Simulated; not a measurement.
# DyPt2, PBE: a self-consistent calculation at fixed positions

Program: an electronic-structure code (development build), plane waves with its own PAW datasets. The cell is a known structure type with other elements put in, then strained and with its atoms displaced. It was generated, and needn't be a real material.

## Input

Lengths are in Å, energies in eV and positions fractional. Keys for the starting density, mixing and convergence are left out.

```yaml
crystal:
  lattice:
    - [0.001141, 3.519748, -0.005593]
    - [3.524778, 0.001141, 0.002682]
    - [1.759614, 1.767421, -4.382631]
  atoms:
    - { symbol: Dy, position: [0.997038, 0.012255, 0.998265] }
    - { symbol: Pt, position: [0.328186, 0.315303, 0.351007] }
    - { symbol: Pt, position: [0.675941, 0.669892, 0.656976] }
kpoints:
  mp_grid: { grid: [6, 6, 4], shift: [0.5, 0.5, 0.0] }
magnetization:
  spin_polarized: false
scf:
  occupations: { method: fermi_dirac }
  lower_state_search: "off"
hamiltonian:
  pseudopotentials: { kind: paw }
  xc: pbe
basis:
  ecutwfc: 420
```

## Result

- Free energy: -35649.7561 eV per cell, -11883.2520 eV per atom (its zero depends on the PAW datasets)
- Energy extrapolated to zero smearing: -35649.3766 eV per cell
- Valence electrons: 56
- k-points at the start of the run: 72
- Spin: not polarised

Electrons near each atom are the smooth valence density's integral over a sphere (radii in Å: Dy 1.40, Pt 1.40). The spheres may overlap, only waves up to 11 Å⁻¹ are summed, and the values aren't ionic charges.

| Atom | Electrons |
|---|---|
| Dy 1 | 18.13 |
| Pt 2 | 17.01 |
| Pt 3 | 17.02 |

Long-wave Fourier components of the smooth valence density, as its integral over the cell times exp(-iG·r), in electrons:

| h k l | d, Å | Re | Im |
|---|---|---|---|
| 0 0 1 | 4.381 | -0.41 | 0.58 |
| 0 1 0 | 3.272 | 3.04 | -1.52 |
| 1 0 1 | 3.270 | 2.52 | 0.81 |
| 0 1 1 | 3.268 | 2.05 | -1.13 |
| 1 0 0 | 3.263 | 2.61 | 0.39 |
| 1 1 1 | 2.491 | 28.6 | -0.36 |
| 1 -1 0 | 2.490 | 28.5 | -0.02 |
| 1 0 2 | 2.251 | 25.1 | -0.57 |
| 0 1 -1 | 2.251 | 25.0 | 0.23 |
| 0 1 2 | 2.247 | 25.1 | -0.60 |
| 1 0 -1 | 2.244 | 25.0 | 0.26 |
| 0 0 2 | 2.191 | 4.35 | 0.47 |
| 1 -1 1 | 2.168 | 0.88 | 1.74 |
| 1 1 2 | 2.167 | 1.47 | -0.21 |

This state isn't known to be the ground state.
